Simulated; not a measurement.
# O, B3LYP5: a self-consistent calculation at fixed positions

Program: an electronic-structure code (development build), plane waves with its own PAW datasets. The system is an isolated atom, molecule or cluster in a periodic box.

## Input

Lengths are in Å, energies in eV and positions fractional. Keys for the starting density, mixing and convergence are left out.

```yaml
crystal:
  lattice:
    - [7.572786, 0.0, 0.0]
    - [0.0, 7.572786, 0.0]
    - [0.0, 0.0, 7.572786]
  atoms:
    - { symbol: O, position: [0.5, 0.5, 0.5], spin: 3.0 }
kpoints:
  mp_grid: { grid: [1, 1, 1], shift: [0, 0, 0] }
magnetization:
  spin_polarized: true
scf:
  occupations: { method: gaussian, width: 0.0146 }
hamiltonian:
  pseudopotentials: { kind: paw }
  xc: b3lyp5
basis:
  ecutwfc: 420
total_charge: 1
```

## Result

- Free energy: -552.1996 eV per cell, -552.1996 eV per atom (its zero depends on the PAW datasets)
- Valence electrons: 5
- k-points at the start of the run: 1
- Spin: collinear
- Total spin moment of the cell: about 3.0 μB

Electrons near each atom are the smooth valence density's integral over a sphere (radii in Å: O 0.95). The spheres may overlap, only waves up to 11 Å⁻¹ are summed, and the values aren't ionic charges. The spin moments are the program's own, from other spheres that don't overlap.

| Atom | Electrons | Spin moment, μB |
|---|---|---|
| O 1 | 4.49 | 3.00 |

Long-wave Fourier components of the smooth valence density, as its integral over the cell times exp(-iG·r), in electrons:

| h k l | d, Å | Re | Im |
|---|---|---|---|
| 0 0 1 | 7.573 | -4.77 | 0.00 |
| 0 1 0 | 7.573 | -4.77 | 0.00 |
| 1 0 0 | 7.573 | -4.77 | 0.00 |
| 0 1 1 | 5.355 | 4.56 | 0.00 |
| 0 1 -1 | 5.355 | 4.56 | 0.00 |
| 1 0 1 | 5.355 | 4.56 | 0.00 |
| 1 0 -1 | 5.355 | 4.56 | 0.00 |
| 1 1 0 | 5.355 | 4.56 | 0.00 |
| 1 -1 0 | 5.355 | 4.56 | 0.00 |
| 1 1 1 | 4.372 | -4.35 | 0.00 |
| 1 1 -1 | 4.372 | -4.35 | 0.00 |
| 1 -1 1 | 4.372 | -4.35 | 0.00 |
| 1 -1 -1 | 4.372 | -4.35 | 0.00 |
| 0 0 2 | 3.786 | 4.16 | 0.00 |

This state isn't known to be the ground state.
